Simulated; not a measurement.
# RuO3K, PBEsol +U with spin-orbit coupling: a self-consistent calculation at fixed positions

Program: an electronic-structure code (development build), plane waves with its own PAW datasets. The cell is a known structure type with other elements put in, at an estimated volume, with no exact symmetry. It was generated, and needn't be a real material.

## Input

Lengths are in Å, energies in eV and positions fractional. Keys for the starting density, mixing and convergence are left out.

```yaml
crystal:
  lattice:
    - [3.831868, 0.0, 0.0]
    - [0.0, 3.831868, 0.0]
    - [0.0, 0.0, 3.831868]
  atoms:
    - { symbol: Ru, position: [0.97905998, 0.014165735, 0.985258288] }
    - { symbol: O, position: [0.479970584, 0.014445176, 0.997575284] }
    - { symbol: O, position: [0.994237763, 0.503530887, 0.993889764] }
    - { symbol: O, position: [0.994864269, 0.99195447, 0.494028932] }
    - { symbol: K, position: [0.513153134, 0.505744249, 0.508257109] }
kpoints:
  mp_grid: { grid: [5, 5, 5], shift: [0.0, 0.0, 0.0] }
magnetization:
  noncollinear: true
  spin_orbit: true
scf:
  occupations: { method: fermi_dirac, width: 0.012 }
hamiltonian:
  pseudopotentials: { kind: paw_fr }
  xc: pbesol
  hubbard:
    projectors: all-electron-ortho-atomic
    sites: [{ species: Ru, l: d, u: 3.87, j: 0.74 }]
basis:
  ecutwfc: 420
```

## Result

- Free energy: -9011.7743 eV per cell, -1802.3549 eV per atom (its zero depends on the PAW datasets)
- Energy extrapolated to zero smearing: -9011.7720 eV per cell
- Valence electrons: 43
- k-points at the start of the run: 63
- Spin: spinor wavefunctions, with every site's spin moment under 0.01 μB

Electrons near each atom are the smooth valence density's integral over a sphere (radii in Å: Ru 1.40, O 0.95, K 1.40). The spheres may overlap, only waves up to 11 Å⁻¹ are summed, and the values aren't ionic charges.

| Atom | Electrons |
|---|---|
| Ru 1 | 16.22 |
| O 2 | 5.71 |
| O 3 | 5.71 |
| O 4 | 5.71 |
| K 5 | 7.99 |

Eigenvalues of the Hubbard occupation matrices (spin and orbital together):

- Ru 1 4d: 0.42 0.42 0.43 0.43 0.66 0.66 0.81 0.81 0.82 0.82

Long-wave Fourier components of the smooth valence density, as its integral over the cell times exp(-iG·r), in electrons:

| h k l | d, Å | Re | Im |
|---|---|---|---|
| 0 0 1 | 3.832 | 10.1 | 1.44 |
| 0 1 0 | 3.832 | 10.1 | -0.87 |
| 1 0 0 | 3.832 | 10.1 | 1.70 |
| 0 1 1 | 2.709 | 8.94 | -1.11 |
| 0 1 -1 | 2.709 | 8.79 | -1.72 |
| 1 0 1 | 2.709 | 8.73 | 0.73 |
| 1 0 -1 | 2.709 | 8.97 | -0.25 |
| 1 1 0 | 2.709 | 8.91 | -0.04 |
| 1 -1 0 | 2.709 | 8.84 | 0.46 |
| 1 1 1 | 2.212 | -6.96 | 0.74 |
| 1 1 -1 | 2.212 | -6.98 | -0.26 |
| 1 -1 1 | 2.212 | -7.19 | 1.26 |
| 1 -1 -1 | 2.212 | -6.97 | 0.28 |
| 0 0 2 | 1.916 | 16.3 | 1.21 |

A later search on this cell and these settings reached a lower state, so the state above isn't the ground state.
